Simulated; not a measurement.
# Cs2NaVCl6, BLYP: a self-consistent calculation at fixed positions

Program: an electronic-structure code (development build), plane waves with its own PAW datasets. The cell is strained, with displaced atoms. It was generated, and needn't be a real material.

## Input

Lengths are in Å, energies in eV and positions fractional. Keys for the starting density, mixing and convergence are left out.

```yaml
crystal:
  lattice:
    - [0.039768, 5.555181, 5.435789]
    - [5.397228, -0.029867, 5.505424]
    - [5.055462, 5.283049, 0.3119]
  atoms:
    - { symbol: Cs, position: [0.199751, 0.258813, 0.23342] }
    - { symbol: Cs, position: [0.740647, 0.715302, 0.775368] }
    - { symbol: Na, position: [0.445582, 0.531747, 0.488017] }
    - { symbol: V, position: [0.018915, 0.002424, 0.939981] }
    - { symbol: Cl, position: [0.230685, 0.766924, 0.73211] }
    - { symbol: Cl, position: [0.859565, 0.234033, 0.696349] }
    - { symbol: Cl, position: [0.717042, 0.237542, 0.260517] }
    - { symbol: Cl, position: [0.207194, 0.791878, 0.224412] }
    - { symbol: Cl, position: [0.748347, 0.748108, 0.263726] }
    - { symbol: Cl, position: [0.160008, 0.249215, 0.781885] }
kpoints:
  mp_grid: { grid: [3, 3, 3], shift: [0.5, 0.0, 0.5] }
magnetization:
  spin_polarized: false
scf:
  occupations: { method: gaussian, width: 0.0125 }
  lower_state_search: "off"
hamiltonian:
  pseudopotentials: { kind: paw }
  xc: blyp
basis:
  ecutwfc: 420
```

## Result

- Free energy: -22309.5285 eV per cell, -2230.9529 eV per atom (its zero depends on the PAW datasets)
- Energy extrapolated to zero smearing: -22309.5265 eV per cell
- Valence electrons: 82
- k-points at the start of the run: 14
- Spin: not polarised

Electrons near each atom are the smooth valence density's integral over a sphere (radii in Å: Cs 1.40, Na 1.40, V 1.40, Cl 1.28). The spheres may overlap, only waves up to 11 Å⁻¹ are summed, and the values aren't ionic charges.

| Atom | Electrons |
|---|---|
| Cs 1 | 6.70 |
| Cs 2 | 6.68 |
| Na 3 | 8.28 |
| V 4 | 12.20 |
| Cl 5 | 6.26 |
| Cl 6 | 6.32 |
| Cl 7 | 6.19 |
| Cl 8 | 6.22 |
| Cl 9 | 6.19 |
| Cl 10 | 6.33 |

Long-wave Fourier components of the smooth valence density, as the integral over the cell of the density times exp(-iG·r), in electrons:

| h k l | d, Å | Re | Im |
|---|---|---|---|
| 0 1 0 | 6.309 | 4.89 | 1.15 |
| 1 1 1 | 6.256 | 7.16 | 0.90 |
| 1 0 0 | 6.184 | 13.3 | -3.87 |
| 0 0 1 | 5.780 | 2.63 | 2.73 |
| 1 0 1 | 5.423 | 17.8 | 7.43 |
| 1 1 0 | 5.300 | 17.9 | -8.20 |
| 0 1 1 | 5.190 | 16.4 | 2.44 |
| 2 1 1 | 3.885 | 17.8 | 10.0 |
| 1 -1 0 | 3.865 | 16.3 | 5.37 |
| 1 2 1 | 3.854 | 16.0 | 0.99 |
| 0 1 -1 | 3.702 | 15.0 | -3.53 |
| 1 1 2 | 3.643 | 13.5 | 5.76 |
| 1 0 -1 | 3.577 | 13.3 | -8.86 |
| 2 0 1 | 3.326 | -1.56 | -1.73 |

This state isn't known to be the ground state.
